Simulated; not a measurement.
# C3N2Al6, PBE: a self-consistent calculation at fixed positions

Program: an electronic-structure code (development build), plane waves with its own PAW datasets. The cell is strained, with displaced atoms. It was generated, and needn't be a real material.

## Input

Lengths are in Å, energies in eV and positions fractional. Keys for the starting density, mixing and convergence are left out.

```yaml
crystal:
  lattice:
    - [1.735185, 2.85273, -0.06927]
    - [-1.581657, 2.764091, -0.036872]
    - [-0.184273, -2.124024, 13.359852]
  atoms:
    - { symbol: C, position: [0.797184, 0.891863, 0.580058] }
    - { symbol: "N", position: [0.263471, 0.289159, 0.766405] }
    - { symbol: Al, position: [0.954929, 0.954862, 0.741263] }
    - { symbol: "N", position: [0.683251, 0.784575, 0.220925] }
    - { symbol: Al, position: [0.24986, 0.339553, 0.927831] }
    - { symbol: Al, position: [0.870642, 0.799725, 0.417026] }
    - { symbol: Al, position: [0.034653, 0.176025, 0.259274] }
    - { symbol: C, position: [0.960602, 0.050873, 0.009866] }
    - { symbol: Al, position: [0.201397, 0.080194, 0.570493] }
    - { symbol: C, position: [0.05729, 0.15484, 0.399019] }
    - { symbol: Al, position: [0.744149, 0.720824, 0.080942] }
kpoints:
  mp_grid: { grid: [6, 6, 2], shift: [0.0, 0.0, 0.0] }
magnetization:
  spin_polarized: false
scf:
  occupations: { method: gaussian, width: 0.0266 }
  lower_state_search: "off"
hamiltonian:
  pseudopotentials: { kind: paw }
  xc: pbe
basis:
  ecutwfc: 420
```

## Result

- Free energy: -4745.5500 eV per cell, -431.4136 eV per atom (its zero depends on the PAW datasets)
- Energy extrapolated to zero smearing: -4745.5497 eV per cell
- Valence electrons: 40
- k-points at the start of the run: 40
- Spin: not polarised

Electrons near each atom are the smooth valence density's integral over a sphere (radii in Å: C 1.06, N 1.02, Al 1.40). The spheres may overlap, only waves up to 11 Å⁻¹ are summed, and the values aren't ionic charges.

| Atom | Electrons |
|---|---|
| C 1 | 4.14 |
| N 2 | 5.01 |
| Al 3 | 3.12 |
| N 4 | 5.07 |
| Al 5 | 2.34 |
| Al 6 | 3.70 |
| Al 7 | 3.24 |
| C 8 | 3.92 |
| Al 9 | 3.40 |
| C 10 | 4.32 |
| Al 11 | 2.89 |

Long-wave Fourier components of the smooth valence density, as its integral over the cell times exp(-iG·r), in electrons:

| h k l | d, Å | Re | Im |
|---|---|---|---|
| 0 0 1 | 13.316 | -1.71 | -0.97 |
| 0 0 2 | 6.658 | -1.52 | -0.66 |
| 0 0 3 | 4.439 | 1.15 | -0.96 |
| 0 0 4 | 3.329 | 5.63 | -0.67 |
| 1 0 0 | 2.906 | 5.08 | 1.85 |
| 1 0 -1 | 2.905 | -6.40 | -0.22 |
| 1 1 -1 | 2.804 | 5.78 | 0.49 |
| 0 1 0 | 2.780 | 5.96 | -1.19 |
| 1 0 1 | 2.778 | 4.22 | -0.64 |
| 1 0 -2 | 2.776 | -0.38 | -0.12 |
| 1 1 0 | 2.763 | -4.69 | -0.03 |
| 0 1 -1 | 2.762 | -5.62 | 1.12 |
| 1 1 -2 | 2.726 | 4.19 | -1.39 |
| 0 1 1 | 2.683 | 3.34 | -1.45 |

This state isn't known to be the ground state.
